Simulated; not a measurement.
# Pt, PBEsol: a self-consistent calculation at fixed positions

Program: an electronic-structure code (development build), plane waves with its own PAW datasets. The cell is a known structure type with other elements put in, at an estimated volume. It was generated, and needn't be a real material.

## Input

Lengths are in Å, energies in eV and positions fractional. Keys for the starting density, mixing and convergence are left out.

```yaml
crystal:
  lattice:
    - [0.0, 3.370963, 3.370963]
    - [3.370963, 0.0, 3.370963]
    - [3.370963, 3.370963, 0.0]
  atoms:
    - { symbol: Pt, position: [0.0, 0.0, 0.0] }
kpoints:
  mp_grid: { grid: [5, 5, 5], shift: [0.0, 0.0, 0.0] }
magnetization:
  spin_polarized: false
scf:
  occupations: { method: fermi_dirac }
  lower_state_search: "off"
hamiltonian:
  pseudopotentials: { kind: paw }
  xc: pbesol
basis:
  ecutwfc: 420
```

## Result

- Free energy: -12377.8899 eV per cell, -12377.8899 eV per atom (its zero depends on the PAW datasets)
- Energy extrapolated to zero smearing: -12377.7731 eV per cell
- Valence electrons: 18
- k-points at the start of the run: 10
- Spin: not polarised

Electrons near each atom are the smooth valence density's integral over a sphere (radii in Å: Pt 1.40). The spheres may overlap, only waves up to 11 Å⁻¹ are summed, and the values aren't ionic charges.

| Atom | Electrons |
|---|---|
| Pt 1 | 16.42 |

Long-wave Fourier components of the smooth valence density, as its integral over the cell times exp(-iG·r), in electrons:

| h k l | d, Å | Re | Im |
|---|---|---|---|
| 0 0 1 | 3.893 | 13.1 | 0.00 |
| 0 1 0 | 3.893 | 13.1 | 0.00 |
| 1 0 0 | 3.893 | 13.1 | 0.00 |
| 1 1 1 | 3.893 | 13.1 | 0.00 |
| 0 1 1 | 3.371 | 12.0 | 0.00 |
| 1 0 1 | 3.371 | 12.0 | 0.00 |
| 1 1 0 | 3.371 | 12.0 | 0.00 |
| 0 1 -1 | 2.384 | 8.51 | 0.00 |
| 1 0 -1 | 2.384 | 8.51 | 0.00 |
| 1 1 2 | 2.384 | 8.51 | 0.00 |
| 1 2 1 | 2.384 | 8.51 | 0.00 |
| 1 -1 0 | 2.384 | 8.51 | 0.00 |
| 2 1 1 | 2.384 | 8.51 | 0.00 |
| 0 1 2 | 2.033 | 6.72 | 0.00 |

This state isn't known to be the ground state.
